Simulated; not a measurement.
# NaF6, r2SCAN: a self-consistent calculation at fixed positions

Program: an electronic-structure code (development build), plane waves with its own PAW datasets. The system is an isolated atom, molecule or cluster in a periodic box.

## Input

Lengths are in Å, energies in eV and positions fractional. Keys for the starting density, mixing and convergence are left out.

```yaml
crystal:
  lattice:
    - [11.029123, 0.0, 0.0]
    - [0.0, 11.478423, 0.0]
    - [0.0, 0.0, 11.892504]
  atoms:
    - { symbol: Na, position: [0.499225561, 0.501011343, 0.504006799] }
    - { symbol: F, position: [0.388234444, 0.331536231, 0.569634441] }
    - { symbol: F, position: [0.393632281, 0.48836044, 0.319992571] }
    - { symbol: F, position: [0.60021474, 0.668463769, 0.434127737] }
    - { symbol: F, position: [0.603861187, 0.514521949, 0.680007429] }
    - { symbol: F, position: [0.345042227, 0.625258545, 0.56843258] }
    - { symbol: F, position: [0.654957773, 0.379160383, 0.432459746] }
kpoints:
  mp_grid: { grid: [1, 1, 1], shift: [0.0, 0.0, 0.0] }
magnetization:
  spin_polarized: false
scf:
  occupations: { method: fermi_dirac }
  lower_state_search: "off"
hamiltonian:
  pseudopotentials: { kind: paw }
  xc: r2scan
basis:
  ecutwfc: 500
```

## Result

- Free energy: -6326.6774 eV per cell, -903.8111 eV per atom (its zero depends on the PAW datasets)
- Energy extrapolated to zero smearing: -6326.0525 eV per cell
- Valence electrons: 51
- k-points at the start of the run: 1
- Spin: not polarised

Electrons near each atom are the smooth valence density's integral over a sphere (radii in Å: Na 1.40, F 0.96). The spheres may overlap, only waves up to 11 Å⁻¹ are summed, and the values aren't ionic charges.

| Atom | Electrons |
|---|---|
| Na 1 | 8.24 |
| F 2 | 6.34 |
| F 3 | 6.33 |
| F 4 | 6.34 |
| F 5 | 6.34 |
| F 6 | 6.35 |
| F 7 | 6.35 |

Long-wave Fourier components of the smooth valence density, as its integral over the cell times exp(-iG·r), in electrons:

| h k l | d, Å | Re | Im |
|---|---|---|---|
| 0 0 1 | 11.893 | -39.6 | 0.40 |
| 0 1 0 | 11.478 | -38.9 | 0.32 |
| 1 0 0 | 11.029 | -37.9 | -0.52 |
| 0 1 1 | 8.259 | 28.8 | -0.52 |
| 0 1 -1 | 8.259 | 28.9 | -0.03 |
| 1 0 1 | 8.087 | 30.0 | 0.10 |
| 1 0 -1 | 8.087 | 28.8 | 0.65 |
| 1 1 0 | 7.953 | 29.3 | -0.29 |
| 1 -1 0 | 7.953 | 29.6 | 0.70 |
| 1 1 1 | 6.611 | -20.6 | 0.35 |
| 1 1 -1 | 6.611 | -23.8 | 0.30 |
| 1 -1 1 | 6.611 | -18.6 | -0.11 |
| 1 -1 -1 | 6.611 | -25.1 | -1.00 |
| 0 0 2 | 5.946 | 16.8 | -0.65 |

This state isn't known to be the ground state.
